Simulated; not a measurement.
# Sb8Ir4, a composed functional: a self-consistent calculation at fixed positions

Program: an electronic-structure code (development build), plane waves with its own PAW datasets. The cell is a known structure type with other elements put in, at an estimated volume. It was generated, and needn't be a real material.

## Input

Lengths are in Å, energies in eV and positions fractional. Keys for the starting density, mixing and convergence are left out.

```yaml
crystal:
  lattice:
    - [6.42373162, 0.0, 0.0]
    - [0.0, 6.42373162, 0.0]
    - [0.0, 0.0, 6.42373162]
  atoms:
    - { symbol: Sb, position: [0.39064, 0.39064, 0.39064] }
    - { symbol: Sb, position: [0.10936, 0.60936, 0.89064] }
    - { symbol: Sb, position: [0.89064, 0.10936, 0.60936] }
    - { symbol: Sb, position: [0.60936, 0.89064, 0.10936] }
    - { symbol: Sb, position: [0.60936, 0.60936, 0.60936] }
    - { symbol: Sb, position: [0.89064, 0.39064, 0.10936] }
    - { symbol: Sb, position: [0.10936, 0.89064, 0.39064] }
    - { symbol: Sb, position: [0.39064, 0.10936, 0.89064] }
    - { symbol: Ir, position: [0.0, 0.0, 0.0] }
    - { symbol: Ir, position: [0.5, 0.0, 0.5] }
    - { symbol: Ir, position: [0.5, 0.5, 0.0] }
    - { symbol: Ir, position: [0.0, 0.5, 0.5] }
kpoints:
  mp_grid: { grid: [3, 3, 3], shift: [0.0, 0.0, 0.0] }
magnetization:
  spin_polarized: false
scf:
  occupations: { method: fermi_dirac, width: 0.044 }
  lower_state_search: "off"
hamiltonian:
  pseudopotentials: { kind: paw }
  xc: { exchange: r2scan, correlation: pbe }
basis:
  ecutwfc: 500
```

## Result

- Free energy: -99776.7683 eV per cell, -8314.7307 eV per atom (its zero depends on the PAW datasets)
- Energy extrapolated to zero smearing: -99776.7300 eV per cell
- Valence electrons: 188
- k-points at the start of the run: 4
- Spin: not polarised

Electrons near each atom are the smooth valence density's integral over a sphere (radii in Å: Sb 1.40, Ir 1.40). The spheres may overlap, only waves up to 11 Å⁻¹ are summed, and the values aren't ionic charges.

| Atom | Electrons |
|---|---|
| Sb 1 | 13.34 |
| Sb 2 | 13.34 |
| Sb 3 | 13.34 |
| Sb 4 | 13.34 |
| Sb 5 | 13.34 |
| Sb 6 | 13.34 |
| Sb 7 | 13.34 |
| Sb 8 | 13.34 |
| Ir 9 | 16.09 |
| Ir 10 | 16.09 |
| Ir 11 | 16.09 |
| Ir 12 | 16.09 |

Long-wave Fourier components of the smooth valence density, as the integral over the cell of the density times exp(-iG·r), in electrons:

| h k l | d, Å | Re | Im |
|---|---|---|---|
| 1 1 1 | 3.709 | 9.55 | 0.00 |
| 1 1 -1 | 3.709 | 9.55 | 0.00 |
| 1 -1 1 | 3.709 | 9.55 | 0.00 |
| 1 -1 -1 | 3.709 | 9.55 | 0.00 |
| 0 0 2 | 3.212 | 57.3 | 0.00 |
| 0 2 0 | 3.212 | 57.3 | 0.00 |
| 2 0 0 | 3.212 | 57.3 | 0.00 |
| 0 2 1 | 2.873 | 42.5 | 0.00 |
| 0 2 -1 | 2.873 | -42.5 | 0.00 |
| 1 0 2 | 2.873 | 42.5 | 0.00 |
| 1 0 -2 | 2.873 | -42.5 | 0.00 |
| 2 1 0 | 2.873 | 42.5 | 0.00 |
| 2 -1 0 | 2.873 | -42.5 | 0.00 |
| 1 1 2 | 2.623 | -30.2 | 0.00 |

This state isn't known to be the ground state.
